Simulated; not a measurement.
# Ti2O4Fe2, PBE with spin-orbit coupling: a self-consistent calculation at fixed positions

Program: an electronic-structure code (development build), plane waves with its own PAW datasets. The cell is a known structure type with other elements put in, at an estimated volume. It was generated, and needn't be a real material.

## Input

Lengths are in Å, energies in eV and positions fractional. Keys for the starting density, mixing and convergence are left out.

```yaml
crystal:
  lattice:
    - [3.02537326, 0.0, 0.0]
    - [-1.51268663, 2.62005059, 0.0]
    - [0.0, 0.0, 11.59692659]
  atoms:
    - { symbol: Ti, position: [0.3333, 0.6667, 0.25], spin: 1, spin_axis: [0.0, 0.0, 1.0] }
    - { symbol: Ti, position: [0.6666, 0.3333, 0.75], spin: -1, spin_axis: [0.0, 0.0, 1.0] }
    - { symbol: O, position: [0.3333, 0.6667, 0.0881] }
    - { symbol: O, position: [0.6666, 0.3333, 0.5881] }
    - { symbol: O, position: [0.3333, 0.6667, 0.4119] }
    - { symbol: O, position: [0.6667, 0.3334, 0.9119] }
    - { symbol: Fe, position: [0.0, 0.0, 0.0], spin: 4, spin_axis: [0.0, 0.0, 1.0] }
    - { symbol: Fe, position: [0.0, 0.0, 0.5], spin: -4, spin_axis: [0.0, 0.0, 1.0] }
kpoints:
  mp_grid: { grid: [7, 7, 2], shift: [0.0, 0.0, 0.5] }
magnetization:
  noncollinear: true
  spin_orbit: true
scf:
  occupations: { method: fermi_dirac }
hamiltonian:
  pseudopotentials: { kind: paw_fr }
  xc: pbe
basis:
  ecutwfc: 420
```

## Result

- Free energy: -16231.4756 eV per cell, -2028.9344 eV per atom (its zero depends on the PAW datasets)
- Energy extrapolated to zero smearing: -16231.3744 eV per cell
- Valence electrons: 80
- k-points at the start of the run: 98
- Spin: spinor wavefunctions
- Total spin moment of the cell: about (0.0, 0.0, 0.0) μB

Electrons near each atom are the smooth valence density's integral over a sphere (radii in Å: Ti 1.40, O 0.95, Fe 1.40). The spheres may overlap, only waves up to 11 Å⁻¹ are summed, and the values aren't ionic charges. The spin moments are the program's own, under a smooth weight round each atom that overlaps its neighbours', so an atom can show some of a neighbour's spin and they needn't add up to the total.

| Atom | Electrons | Spin moment (x, y, z), μB |
|---|---|---|
| Ti 1 | 11.43 | 0.00, 0.00, 0.00 |
| Ti 2 | 11.43 | 0.00, 0.00, 0.00 |
| O 3 | 5.78 | 0.00, 0.00, 0.52 |
| O 4 | 5.78 | 0.00, 0.00, -0.52 |
| O 5 | 5.78 | 0.00, 0.00, -0.52 |
| O 6 | 5.78 | 0.00, 0.00, 0.52 |
| Fe 7 | 15.96 | 0.00, 0.00, 3.50 |
| Fe 8 | 15.96 | 0.00, 0.00, -3.50 |

Long-wave Fourier components of the smooth valence density, as its integral over the cell times exp(-iG·r), in electrons:

| h k l | d, Å | Re | Im |
|---|---|---|---|
| 0 0 2 | 5.798 | 18.1 | 0.00 |
| 0 0 4 | 2.899 | 25.8 | 0.00 |
| 0 1 0 | 2.620 | 6.26 | 0.00 |
| 1 0 0 | 2.620 | 6.26 | 0.00 |
| 1 -1 0 | 2.620 | 6.25 | 0.00 |
| 0 1 1 | 2.556 | 18.2 | 0.00 |
| 0 1 -1 | 2.556 | -18.2 | 0.00 |
| 1 0 1 | 2.556 | -18.2 | 0.00 |
| 1 0 -1 | 2.556 | 18.2 | 0.01 |
| 1 -1 1 | 2.556 | 18.2 | 0.01 |
| 1 -1 -1 | 2.556 | -18.2 | -0.01 |
| 0 1 2 | 2.388 | 22.1 | 0.00 |
| 0 1 -2 | 2.388 | 22.1 | 0.00 |
| 1 0 2 | 2.388 | 22.1 | 0.00 |

This state isn't known to be the ground state.
